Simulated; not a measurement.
# AlCl2Cu, PBE0: a self-consistent calculation at fixed positions

Program: an electronic-structure code (development build), plane waves with its own PAW datasets. The cell is a known structure type with other elements put in, then strained and with its atoms displaced. It was generated, and needn't be a real material.

## Input

Lengths are in Å, energies in eV and positions fractional. Keys for the starting density, mixing and convergence are left out.

```yaml
crystal:
  lattice:
    - [-0.01119, -1.944568, 3.02427]
    - [0.825673, -1.347192, -2.806007]
    - [6.362539, 1.416859, 2.821015]
  atoms:
    - { symbol: Al, position: [0.527695, 0.493366, 0.487613], spin: 0.0 }
    - { symbol: Cl, position: [0.854099, 0.168173, 0.369846], spin: 0.0 }
    - { symbol: Cl, position: [0.092938, 0.865189, 0.653858], spin: 0.0 }
    - { symbol: Cu, position: [0.987559, 0.003319, 0.012173], spin: 1.0 }
kpoints:
  mp_grid: { grid: [4, 4, 2], shift: [0, 0, 0] }
magnetization:
  spin_polarized: true
scf:
  occupations: { method: fermi_dirac }
hamiltonian:
  pseudopotentials: { kind: paw }
  xc: pbe0
basis:
  ecutwfc: 420
```

## Result

The hybrid ran on the mesh above. Its free energy and density were then corrected to a 6×6×3 mesh, by adding the change that a PBE run showed between the two meshes.

- Free energy: -9319.7762 eV per cell, -2329.9440 eV per atom (its zero depends on the PAW datasets)
- Valence electrons: 36
- k-points at the start of the run: 20
- Spin: collinear, with every site's spin moment under 0.01 μB

Electrons near each atom are the smooth valence density's integral over a sphere (radii in Å: Al 1.40, Cl 1.28, Cu 1.40). The spheres may overlap, only waves up to 11 Å⁻¹ are summed, and the values aren't ionic charges.

| Atom | Electrons |
|---|---|
| Al 1 | 3.53 |
| Cl 2 | 6.74 |
| Cl 3 | 6.55 |
| Cu 4 | 18.17 |

Long-wave Fourier components of the smooth valence density, as its integral over the cell times exp(-iG·r), in electrons:

| h k l | d, Å | Re | Im |
|---|---|---|---|
| 0 0 1 | 6.886 | 8.26 | -0.97 |
| 0 0 2 | 3.443 | 14.6 | -2.00 |
| 1 0 0 | 3.066 | 19.3 | 2.11 |
| 1 0 1 | 2.964 | 15.4 | 0.05 |
| 1 -1 1 | 2.890 | 19.5 | 1.54 |
| 1 -1 0 | 2.850 | 13.6 | 1.06 |
| 0 1 0 | 2.760 | 17.3 | -0.73 |
| 1 0 -1 | 2.661 | 8.31 | 0.63 |
| 0 1 -1 | 2.658 | 15.5 | 0.76 |
| 1 -1 2 | 2.512 | 8.62 | -1.41 |
| 0 1 1 | 2.475 | 8.36 | -0.34 |
| 1 0 2 | 2.474 | 8.91 | -1.09 |
| 1 -1 -1 | 2.434 | 9.73 | 1.20 |
| 0 0 3 | 2.295 | 15.8 | -3.79 |

This state isn't known to be the ground state.
